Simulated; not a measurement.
# B2O6LiCd2, PBEsol with spin-orbit coupling: a self-consistent calculation at fixed positions

Program: an electronic-structure code (development build), plane waves with its own PAW datasets. The cell is a crystal's, with a point defect. It was generated, and needn't be a real material.

## Input

Lengths are in Å, energies in eV and positions fractional. Keys for the starting density, mixing and convergence are left out.

```yaml
crystal:
  lattice:
    - [1.93414, 4.111689, 2.668324]
    - [6.111473, -0.059177, -0.029748]
    - [-0.008697, 0.076143, -5.268221]
  atoms:
    - { symbol: B, position: [0.186493, 0.736942, 0.928683] }
    - { symbol: B, position: [0.804376, 0.263312, 0.063639] }
    - { symbol: O, position: [0.364515, 0.818476, 0.855233] }
    - { symbol: O, position: [0.626898, 0.179654, 0.140758] }
    - { symbol: O, position: [0.275595, 0.697266, 0.223717] }
    - { symbol: O, position: [0.734367, 0.303774, 0.781544] }
    - { symbol: Li, position: [0.567515, 0.669217, 0.634919] }
    - { symbol: Cd, position: [0.148625, 0.23926, 0.74323] }
    - { symbol: Cd, position: [0.838791, 0.769237, 0.250701] }
    - { symbol: O, position: [0.04352, 0.319257, 0.287813] }
    - { symbol: O, position: [0.960165, 0.681014, 0.716024] }
kpoints:
  mp_grid: { grid: [4, 3, 4], shift: [0.0, 0.5, 0.5] }
magnetization:
  noncollinear: true
  spin_orbit: true
scf:
  occupations: { method: gaussian, width: 0.1732 }
hamiltonian:
  pseudopotentials: { kind: paw_fr }
  xc: pbesol
basis:
  ecutwfc: 420
```

## Result

- Free energy: -20250.2734 eV per cell, -1840.9339 eV per atom (its zero depends on the PAW datasets)
- Energy extrapolated to zero smearing: -20250.2268 eV per cell
- Valence electrons: 85
- k-points at the start of the run: 24
- Spin: spinor wavefunctions, with every site's spin moment under 0.01 μB

Electrons near each atom are the smooth valence density's integral over a sphere (radii in Å: B 1.15, O 0.95, Li 1.40, Cd 1.40). The spheres may overlap, only waves up to 11 Å⁻¹ are summed, and the values aren't ionic charges.

| Atom | Electrons |
|---|---|
| B 1 | 5.46 |
| B 2 | 5.29 |
| O 3 | 5.80 |
| O 4 | 5.72 |
| O 5 | 5.78 |
| O 6 | 5.80 |
| Li 7 | 3.66 |
| Cd 8 | 18.69 |
| Cd 9 | 18.68 |
| O 10 | 5.72 |
| O 11 | 5.86 |

Long-wave Fourier components of the smooth valence density, as its integral over the cell times exp(-iG·r), in electrons:

| h k l | d, Å | Re | Im |
|---|---|---|---|
| 0 1 0 | 5.567 | -1.98 | 2.07 |
| 0 0 1 | 4.462 | 7.26 | 1.78 |
| 1 0 -1 | 4.446 | -25.4 | 0.02 |
| 1 1 0 | 4.294 | -13.8 | -2.52 |
| 1 0 0 | 4.168 | 18.7 | 1.34 |
| 0 1 1 | 3.933 | 24.7 | -2.38 |
| 1 1 -1 | 3.918 | -13.8 | 1.27 |
| 0 1 -1 | 3.156 | -16.0 | 0.79 |
| 1 -1 -1 | 3.153 | -7.34 | -1.22 |
| 1 2 0 | 2.943 | -17.8 | 1.80 |
| 1 -1 0 | 2.824 | 4.55 | 2.51 |
| 0 2 0 | 2.783 | -45.8 | -0.21 |
| 0 2 1 | 2.639 | -1.67 | -0.08 |
| 1 1 1 | 2.637 | 24.4 | 2.07 |

A later search on this cell and these settings reached a state 3.2 meV per atom lower, so the state above isn't the ground state.
